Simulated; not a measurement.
# Pd4Sb2La4, PBE: a self-consistent calculation at fixed positions

Program: an electronic-structure code (development build), plane waves with its own PAW datasets. The cell is a known structure type with other elements put in, then strained and with its atoms displaced. It was generated, and needn't be a real material.

## Input

Lengths are in Å, energies in eV and positions fractional. Keys for the starting density, mixing and convergence are left out.

```yaml
crystal:
  lattice:
    - [7.940556, -0.032634, -0.234742]
    - [-0.032634, 8.117103, 0.070967]
    - [-0.116136, 0.03511, 3.951655]
  atoms:
    - { symbol: Pd, position: [0.357446, 0.88472, 0.980789] }
    - { symbol: Pd, position: [0.092185, 0.386946, 0.972927] }
    - { symbol: Pd, position: [0.618521, 0.119727, 0.019517] }
    - { symbol: Pd, position: [0.8676, 0.600758, 0.022943] }
    - { symbol: Sb, position: [0.973462, 0.000917, 0.98801] }
    - { symbol: Sb, position: [0.507392, 0.49971, 0.951629] }
    - { symbol: La, position: [0.166488, 0.663503, 0.499693] }
    - { symbol: La, position: [0.341697, 0.192928, 0.446198] }
    - { symbol: La, position: [0.828397, 0.342404, 0.542175] }
    - { symbol: La, position: [0.684234, 0.805595, 0.554999] }
kpoints:
  mp_grid: { grid: [3, 3, 5], shift: [0.0, 0.5, 0.0] }
magnetization:
  spin_polarized: false
scf:
  occupations: { method: fermi_dirac }
  lower_state_search: "off"
hamiltonian:
  pseudopotentials: { kind: paw }
  xc: pbe
basis:
  ecutwfc: 420
```

## Result

- Free energy: -65869.3056 eV per cell, -6586.9306 eV per atom (its zero depends on the PAW datasets)
- Energy extrapolated to zero smearing: -65869.2010 eV per cell
- Valence electrons: 146
- k-points at the start of the run: 23
- Spin: not polarised

Electrons near each atom are the smooth valence density's integral over a sphere (radii in Å: Pd 1.40, Sb 1.40, La 1.40). The spheres may overlap, only waves up to 11 Å⁻¹ are summed, and the values aren't ionic charges.

| Atom | Electrons |
|---|---|
| Pd 1 | 17.23 |
| Pd 2 | 17.46 |
| Pd 3 | 17.28 |
| Pd 4 | 17.51 |
| Sb 5 | 13.05 |
| Sb 6 | 13.12 |
| La 7 | 8.24 |
| La 8 | 8.20 |
| La 9 | 8.35 |
| La 10 | 8.24 |

Long-wave Fourier components of the smooth valence density, as its integral over the cell times exp(-iG·r), in electrons:

| h k l | d, Å | Re | Im |
|---|---|---|---|
| 0 1 0 | 8.116 | -4.92 | -1.26 |
| 1 0 0 | 7.930 | 2.60 | 5.29 |
| 1 -1 0 | 5.693 | -17.9 | -3.25 |
| 1 1 0 | 5.651 | -14.5 | -2.59 |
| 0 2 0 | 4.058 | 16.6 | 0.50 |
| 2 0 0 | 3.965 | 10.9 | 4.24 |
| 0 0 1 | 3.946 | 53.7 | 6.01 |
| 1 -2 0 | 3.623 | -17.3 | -1.06 |
| 1 0 -1 | 3.619 | 1.42 | 3.60 |
| 1 2 0 | 3.602 | 25.6 | 7.53 |
| 0 1 1 | 3.573 | -0.23 | -4.53 |
| 2 -1 0 | 3.573 | 13.7 | 11.3 |
| 2 1 0 | 3.552 | -21.5 | -4.85 |
| 0 1 -1 | 3.525 | 3.11 | 1.84 |

This state isn't known to be the ground state.
